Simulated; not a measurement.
# Ba4Ge2Ga2Li2, a composed functional: a self-consistent calculation at fixed positions

Program: an electronic-structure code (development build), plane waves with its own PAW datasets. The cell is a known structure type with other elements put in, at an estimated volume. It was generated, and needn't be a real material.

## Input

Lengths are in Å, energies in eV and positions fractional. Keys for the starting density, mixing and convergence are left out.

```yaml
crystal:
  lattice:
    - [7.406043, 0.0, 0.0]
    - [0.0, 4.301206, 0.0]
    - [-3.07761, 0.0, 9.004355]
  atoms:
    - { symbol: Ba, position: [0.7962, 0.25, 0.0384] }
    - { symbol: Ba, position: [0.2038, 0.75, 0.9616] }
    - { symbol: Ba, position: [0.8108, 0.25, 0.6173] }
    - { symbol: Ba, position: [0.1892, 0.75, 0.3827] }
    - { symbol: Ge, position: [0.3403, 0.25, 0.7034] }
    - { symbol: Ge, position: [0.6597, 0.75, 0.2966] }
    - { symbol: Ga, position: [0.4609, 0.25, 0.2464] }
    - { symbol: Ga, position: [0.5391, 0.75, 0.7536] }
    - { symbol: Li, position: [0.185, 0.25, 0.174] }
    - { symbol: Li, position: [0.815, 0.75, 0.826] }
kpoints:
  mp_grid: { grid: [2, 3, 1], shift: [0, 0, 0] }
magnetization:
  spin_polarized: false
scf:
  occupations: { method: fermi_dirac }
hamiltonian:
  pseudopotentials: { kind: paw }
  xc:
    exchange: pbe
    correlation: pbe
    exx: { coeff: 0.424, omega: 0.239 }
basis:
  ecutwfc: 420
```

## Result

The hybrid ran on the mesh above. Its free energy and density were then corrected to a 3×4×2 mesh, by adding the change that a PBE run showed between the two meshes.

- Free energy: -40397.8190 eV per cell, -4039.7819 eV per atom (its zero depends on the PAW datasets)
- Valence electrons: 100
- k-points at the start of the run: 4
- Spin: not polarised

Electrons near each atom are the smooth valence density's integral over a sphere (radii in Å: Ba 1.40, Ge 1.40, Ga 1.40, Li 1.40). The spheres may overlap, only waves up to 11 Å⁻¹ are summed, and the values aren't ionic charges.

| Atom | Electrons |
|---|---|
| Ba 1 | 7.42 |
| Ba 2 | 7.42 |
| Ba 3 | 7.39 |
| Ba 4 | 7.39 |
| Ge 5 | 12.82 |
| Ge 6 | 12.82 |
| Ga 7 | 12.17 |
| Ga 8 | 12.17 |
| Li 9 | 3.46 |
| Li 10 | 3.46 |

Long-wave Fourier components of the smooth valence density, as its integral over the cell times exp(-iG·r), in electrons:

| h k l | d, Å | Re | Im |
|---|---|---|---|
| 0 0 1 | 9.004 | -0.58 | 0.00 |
| 1 0 0 | 7.008 | -25.0 | 0.00 |
| 1 0 -1 | 6.675 | -0.12 | 0.00 |
| 1 0 1 | 4.825 | 9.29 | 0.00 |
| 1 0 -2 | 4.509 | 32.5 | 0.00 |
| 0 0 2 | 4.502 | -32.2 | 0.00 |
| 0 1 1 | 3.881 | 1.16 | 0.00 |
| 0 1 -1 | 3.881 | -1.16 | 0.00 |
| 2 0 -1 | 3.694 | 13.9 | 0.00 |
| 1 1 0 | 3.666 | -9.75 | 0.00 |
| 1 -1 0 | 3.666 | 9.75 | 0.00 |
| 1 1 -1 | 3.616 | -3.27 | 0.00 |
| 1 -1 -1 | 3.616 | 3.27 | 0.00 |
| 2 0 0 | 3.504 | -8.26 | 0.00 |

This state isn't known to be the ground state.
